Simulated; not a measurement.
# ErNaFe2O5, a composed functional: a self-consistent calculation at fixed positions

Program: an electronic-structure code (development build), plane waves with its own PAW datasets. The cell is a known structure type with other elements put in, at an estimated volume. It was generated, and needn't be a real material.

## Input

Lengths are in Å, energies in eV and positions fractional. Keys for the starting density, mixing and convergence are left out.

```yaml
crystal:
  lattice:
    - [3.75529, 0.0, 0.0]
    - [0.0, 3.736329, 0.0]
    - [0.0, 0.0, 7.222819]
  atoms:
    - { symbol: Er, position: [0.0, 0.0, 0.5] }
    - { symbol: Na, position: [0.0, 0.0, 0.0] }
    - { symbol: Fe, position: [0.5, 0.5, 0.26399] }
    - { symbol: Fe, position: [0.5, 0.5, 0.73601] }
    - { symbol: O, position: [0.5, 0.5, 0.0] }
    - { symbol: O, position: [0.5, 0.0, 0.3137] }
    - { symbol: O, position: [0.5, 0.0, 0.6863] }
    - { symbol: O, position: [0.0, 0.5, 0.3127] }
    - { symbol: O, position: [0.0, 0.5, 0.6873] }
kpoints:
  mp_grid: { grid: [5, 5, 3], shift: [0.0, 0.5, 0.0] }
magnetization:
  spin_polarized: false
scf:
  occupations: { method: cold, width: 0.0637 }
  lower_state_search: "off"
hamiltonian:
  pseudopotentials: { kind: paw }
  xc: { exchange: slater, correlation: lyp }
basis:
  ecutwfc: 420
```

## Result

- Free energy: -24758.7973 eV per cell, -2750.9775 eV per atom (its zero depends on the PAW datasets)
- Energy extrapolated to zero smearing: -24758.8035 eV per cell
- Valence electrons: 93
- k-points at the start of the run: 18
- Spin: not polarised

Electrons near each atom are the smooth valence density's integral over a sphere (radii in Å: Er 1.40, Na 1.40, Fe 1.40, O 0.95). The spheres may overlap, only waves up to 11 Å⁻¹ are summed, and the values aren't ionic charges.

| Atom | Electrons |
|---|---|
| Er 1 | 20.32 |
| Na 2 | 8.21 |
| Fe 3 | 16.69 |
| Fe 4 | 16.69 |
| O 5 | 5.53 |
| O 6 | 5.66 |
| O 7 | 5.66 |
| O 8 | 5.65 |
| O 9 | 5.65 |

Long-wave Fourier components of the smooth valence density, as its integral over the cell times exp(-iG·r), in electrons:

| h k l | d, Å | Re | Im |
|---|---|---|---|
| 0 0 1 | 7.223 | -17.5 | 0.00 |
| 1 0 0 | 3.755 | -6.46 | 0.00 |
| 0 1 0 | 3.736 | -6.44 | 0.00 |
| 0 0 2 | 3.611 | -9.88 | 0.00 |
| 1 0 1 | 3.332 | -11.2 | 0.00 |
| 1 0 -1 | 3.332 | -11.2 | 0.00 |
| 0 1 1 | 3.319 | -11.2 | 0.00 |
| 0 1 -1 | 3.319 | -11.2 | 0.00 |
| 1 1 0 | 2.649 | 28.3 | 0.00 |
| 1 -1 0 | 2.649 | 28.3 | 0.00 |
| 1 0 2 | 2.603 | 35.7 | 0.00 |
| 1 0 -2 | 2.603 | 35.7 | 0.00 |
| 0 1 2 | 2.597 | 35.8 | 0.00 |
| 0 1 -2 | 2.597 | 35.8 | 0.00 |

This state isn't known to be the ground state.
